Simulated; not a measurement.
# RuBr, PBE with spin-orbit coupling: a self-consistent calculation at fixed positions

Program: an electronic-structure code (development build), plane waves with its own PAW datasets. The cell is a known structure type with other elements put in, then strained and with its atoms displaced. It was generated, and needn't be a real material.

## Input

Lengths are in Å, energies in eV and positions fractional. Keys for the starting density, mixing and convergence are left out.

```yaml
crystal:
  lattice:
    - [0.013939, 2.842069, 2.829797]
    - [2.932971, -0.032279, 2.876015]
    - [2.896067, 2.851383, 0.004625]
  atoms:
    - { symbol: Ru, position: [0.98521, 0.010043, 0.000706], spin: 2, spin_axis: [-0.23241, -0.9719, 0.03723] }
    - { symbol: Br, position: [0.278784, 0.24226, 0.250627] }
kpoints:
  mp_grid: { grid: [6, 5, 5], shift: [0.5, 0.0, 0.0] }
magnetization:
  noncollinear: true
  spin_orbit: true
scf:
  occupations: { method: fermi_dirac }
hamiltonian:
  pseudopotentials: { kind: paw_fr }
  xc: pbe
basis:
  ecutwfc: 420
```

## Result

- Free energy: -8661.6649 eV per cell, -4330.8325 eV per atom (its zero depends on the PAW datasets)
- Energy extrapolated to zero smearing: -8661.6179 eV per cell
- Valence electrons: 23
- k-points at the start of the run: 150
- Spin: spinor wavefunctions, with every site's spin moment under 0.01 μB

Electrons near each atom are the smooth valence density's integral over a sphere (radii in Å: Ru 1.40, Br 1.40). The spheres may overlap, only waves up to 11 Å⁻¹ are summed, and the values aren't ionic charges.

| Atom | Electrons |
|---|---|
| Ru 1 | 15.08 |
| Br 2 | 6.36 |

Long-wave Fourier components of the smooth valence density, as its integral over the cell times exp(-iG·r), in electrons:

| h k l | d, Å | Re | Im |
|---|---|---|---|
| 0 1 0 | 3.362 | 10.8 | -4.01 |
| 1 1 1 | 3.312 | 10.9 | 3.50 |
| 0 0 1 | 3.306 | 10.5 | -3.29 |
| 1 0 0 | 3.291 | 9.85 | -2.16 |
| 0 1 1 | 2.907 | 6.79 | -0.78 |
| 1 0 1 | 2.863 | 6.76 | 1.32 |
| 1 1 0 | 2.850 | 6.75 | 0.62 |
| 1 2 1 | 2.053 | 6.95 | -0.31 |
| 1 -1 0 | 2.048 | 6.84 | 0.76 |
| 0 1 -1 | 2.034 | 6.81 | -0.31 |
| 1 1 2 | 2.032 | 6.81 | 0.01 |
| 1 0 -1 | 2.018 | 6.70 | 0.44 |
| 2 1 1 | 2.005 | 6.57 | 0.46 |
| 0 2 1 | 1.762 | 4.53 | -0.37 |

This state isn't known to be the ground state.
